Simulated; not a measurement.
# Ni2FB2, a composed functional: a self-consistent calculation at fixed positions

Program: an electronic-structure code (development build), plane waves with its own PAW datasets. The cell is a known structure type with other elements put in, then strained and with its atoms displaced. It was generated, and needn't be a real material.

## Input

Lengths are in Å, energies in eV and positions fractional. Keys for the starting density, mixing and convergence are left out.

```yaml
crystal:
  lattice:
    - [-0.028383, 3.264535, -0.018765]
    - [3.233916, -0.028383, 0.028476]
    - [1.564284, 1.643434, -4.316084]
  atoms:
    - { symbol: Ni, position: [0.755665, 0.262419, 0.531923] }
    - { symbol: Ni, position: [0.223079, 0.722524, 0.480918] }
    - { symbol: F, position: [0.933395, 0.03702, 0.983237] }
    - { symbol: B, position: [0.322141, 0.379813, 0.245507] }
    - { symbol: B, position: [0.618065, 0.674838, 0.77521] }
kpoints:
  mp_grid: { grid: [4, 4, 3], shift: [0, 0, 0] }
magnetization:
  spin_polarized: false
scf:
  occupations: { method: gaussian, width: 0.1241 }
hamiltonian:
  pseudopotentials: { kind: paw }
  xc: { preset: r2scan0, exx: 0.333 }
basis:
  ecutwfc: 500
```

## Result

The hybrid ran on the mesh above. Its free energy and density were then corrected to a 6×6×4 mesh, by adding the change that an r2SCAN run showed between the two meshes.

- Free energy: -12799.1392 eV per cell, -2559.8278 eV per atom (its zero depends on the PAW datasets)
- Valence electrons: 49
- k-points at the start of the run: 26
- Spin: not polarised

Electrons near each atom are the smooth valence density's integral over a sphere (radii in Å: Ni 1.38, F 0.96, B 1.15). The spheres may overlap, only waves up to 11 Å⁻¹ are summed, and the values aren't ionic charges.

| Atom | Electrons |
|---|---|
| Ni 1 | 18.89 |
| Ni 2 | 18.82 |
| F 3 | 6.70 |
| B 4 | 3.05 |
| B 5 | 2.83 |

Long-wave Fourier components of the smooth valence density, as its integral over the cell times exp(-iG·r), in electrons:

| h k l | d, Å | Re | Im |
|---|---|---|---|
| 0 0 1 | 4.320 | -24.1 | 1.83 |
| 1 0 1 | 3.065 | -4.66 | 2.26 |
| 0 1 0 | 3.046 | 0.36 | -1.17 |
| 1 0 0 | 3.042 | 6.40 | 2.09 |
| 0 1 1 | 3.011 | 11.0 | -0.11 |
| 1 -1 0 | 2.317 | -18.4 | 2.97 |
| 1 1 1 | 2.277 | -15.7 | -0.38 |
| 1 0 2 | 2.172 | 13.4 | 2.48 |
| 0 1 -1 | 2.170 | 4.18 | -1.63 |
| 0 0 2 | 2.160 | 24.7 | -0.67 |
| 1 0 -1 | 2.147 | 6.19 | 1.67 |
| 0 1 2 | 2.132 | -4.67 | 0.03 |
| 1 -1 1 | 2.060 | 24.5 | 2.42 |
| 1 -1 -1 | 2.025 | 24.4 | 3.37 |

This state isn't known to be the ground state.
